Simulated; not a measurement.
# Ir2Ga2, r2SCAN +U: a self-consistent calculation at fixed positions

Program: an electronic-structure code (development build), plane waves with its own PAW datasets. The cell is strained, with displaced atoms. It was generated, and needn't be a real material.

## Input

Lengths are in Å, energies in eV and positions fractional. Keys for the starting density, mixing and convergence are left out.

```yaml
crystal:
  lattice:
    - [2.959716, 0.00926, -3.015896]
    - [0.027762, 2.968834, 0.018502]
    - [3.009217, 0.046264, 3.065397]
  atoms:
    - { symbol: Ir, position: [0.004527, 0.479751, 0.500557] }
    - { symbol: Ir, position: [0.503745, 0.498325, 0.004492] }
    - { symbol: Ga, position: [0.997969, 0.020873, 0.000384] }
    - { symbol: Ga, position: [0.499016, 0.006504, 0.506381] }
kpoints:
  mp_grid: { grid: [4, 6, 4], shift: [0.0, 0.5, 0.0] }
magnetization:
  spin_polarized: false
scf:
  occupations: { method: fermi_dirac }
  lower_state_search: "off"
hamiltonian:
  pseudopotentials: { kind: paw }
  xc: r2scan
  hubbard: { projectors: atomic, sites: [{ species: Ir, l: d, u_eff: 2.07 }] }
basis:
  ecutwfc: 500
```

## Result

- Free energy: -31477.6064 eV per cell, -7869.4016 eV per atom (its zero depends on the PAW datasets)
- Energy extrapolated to zero smearing: -31477.5861 eV per cell
- Valence electrons: 60
- k-points at the start of the run: 48
- Spin: not polarised

Electrons near each atom are the smooth valence density's integral over a sphere (radii in Å: Ir 1.40, Ga 1.40). The spheres may overlap, only waves up to 11 Å⁻¹ are summed, and the values aren't ionic charges.

| Atom | Electrons |
|---|---|
| Ir 1 | 16.37 |
| Ir 2 | 16.38 |
| Ga 3 | 12.57 |
| Ga 4 | 12.56 |

Eigenvalues of the Hubbard occupation matrices (for one spin):

- Ir 1 5d: 0.84 0.86 0.92 0.93 0.93
- Ir 2 5d: 0.84 0.86 0.92 0.93 0.93

Long-wave Fourier components of the smooth valence density, as its integral over the cell times exp(-iG·r), in electrons:

| h k l | d, Å | Re | Im |
|---|---|---|---|
| 0 0 1 | 4.294 | 0.00 | 0.08 |
| 1 0 -1 | 3.040 | -2.09 | 0.78 |
| 1 0 1 | 2.984 | -1.90 | 0.63 |
| 0 1 0 | 2.968 | -1.82 | -2.95 |
| 0 1 1 | 2.467 | -0.11 | 0.71 |
| 1 1 0 | 2.434 | -0.01 | -1.56 |
| 1 -1 0 | 2.423 | 0.02 | 1.73 |
| 0 1 -1 | 2.417 | -0.13 | -0.30 |
| 0 0 2 | 2.147 | 27.5 | -1.03 |
| 1 -1 -1 | 2.137 | 27.2 | 0.69 |
| 1 1 1 | 2.124 | 27.1 | -1.08 |
| 2 0 0 | 2.112 | 27.0 | -0.38 |
| 1 1 -1 | 2.111 | 26.9 | -0.06 |
| 1 -1 1 | 2.085 | 26.4 | -0.29 |

This state isn't known to be the ground state.
